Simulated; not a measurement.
# Zn8B2Nd2, PBE: a self-consistent calculation at fixed positions

Program: an electronic-structure code (development build), plane waves with its own PAW datasets. The cell is a known structure type with other elements put in, then strained and with its atoms displaced. It was generated, and needn't be a real material.

## Input

Lengths are in Å, energies in eV and positions fractional. Keys for the starting density, mixing and convergence are left out.

```yaml
crystal:
  lattice:
    - [5.279396, -0.14992, 0.00692]
    - [-2.769532, 4.624749, -0.089991]
    - [0.009525, -0.137522, 7.337313]
  atoms:
    - { symbol: Zn, position: [0.339848, 0.649768, 0.008605] }
    - { symbol: Zn, position: [0.690199, 0.366193, 0.009726] }
    - { symbol: B, position: [0.303572, 0.623026, 0.518974] }
    - { symbol: B, position: [0.667609, 0.369333, 0.508658] }
    - { symbol: Nd, position: [0.966216, 0.976765, 0.494354] }
    - { symbol: Nd, position: [0.979479, 0.992482, 0.991197] }
    - { symbol: Zn, position: [0.491304, 0.985987, 0.276579] }
    - { symbol: Zn, position: [0.50256, 0.513983, 0.30227] }
    - { symbol: Zn, position: [0.019392, 0.476082, 0.270859] }
    - { symbol: Zn, position: [0.018625, 0.478968, 0.732307] }
    - { symbol: Zn, position: [0.539801, 0.511451, 0.721868] }
    - { symbol: Zn, position: [0.501809, 0.985133, 0.729407] }
kpoints:
  mp_grid: { grid: [4, 4, 3], shift: [0.5, 0.0, 0.0] }
magnetization:
  spin_polarized: false
scf:
  occupations: { method: fermi_dirac }
  lower_state_search: "off"
hamiltonian:
  pseudopotentials: { kind: paw }
  xc: pbe
basis:
  ecutwfc: 420
```

## Result

- Free energy: -41522.0655 eV per cell, -3460.1721 eV per atom (its zero depends on the PAW datasets)
- Energy extrapolated to zero smearing: -41521.4872 eV per cell
- Valence electrons: 130
- k-points at the start of the run: 24
- Spin: not polarised

Electrons near each atom are the smooth valence density's integral over a sphere (radii in Å: Zn 1.40, B 1.15, Nd 1.40). The spheres may overlap, only waves up to 11 Å⁻¹ are summed, and the values aren't ionic charges.

| Atom | Electrons |
|---|---|
| Zn 1 | 11.63 |
| Zn 2 | 11.54 |
| B 3 | 2.80 |
| B 4 | 2.75 |
| Nd 5 | 11.67 |
| Nd 6 | 11.61 |
| Zn 7 | 11.58 |
| Zn 8 | 11.81 |
| Zn 9 | 11.73 |
| Zn 10 | 11.83 |
| Zn 11 | 11.86 |
| Zn 12 | 11.62 |

Long-wave Fourier components of the smooth valence density, as its integral over the cell times exp(-iG·r), in electrons:

| h k l | d, Å | Re | Im |
|---|---|---|---|
| 0 0 1 | 7.333 | 5.43 | -0.08 |
| 1 -1 0 | 4.677 | -9.93 | 7.36 |
| 0 1 0 | 4.542 | -16.4 | 3.06 |
| 1 0 0 | 4.452 | -11.8 | 3.83 |
| 1 -1 1 | 3.980 | -4.51 | 0.54 |
| 0 1 -1 | 3.928 | -4.84 | -0.77 |
| 1 -1 -1 | 3.908 | -7.84 | -0.75 |
| 1 0 -1 | 3.836 | 0.90 | -0.29 |
| 0 1 1 | 3.798 | -5.21 | -0.23 |
| 1 0 1 | 3.776 | -4.31 | 0.55 |
| 0 0 2 | 3.667 | -13.8 | 2.19 |
| 1 -1 2 | 2.914 | 21.1 | 0.22 |
| 0 1 -2 | 2.907 | 14.8 | 0.63 |
| 1 -1 -2 | 2.858 | 22.4 | -6.56 |

This state isn't known to be the ground state.
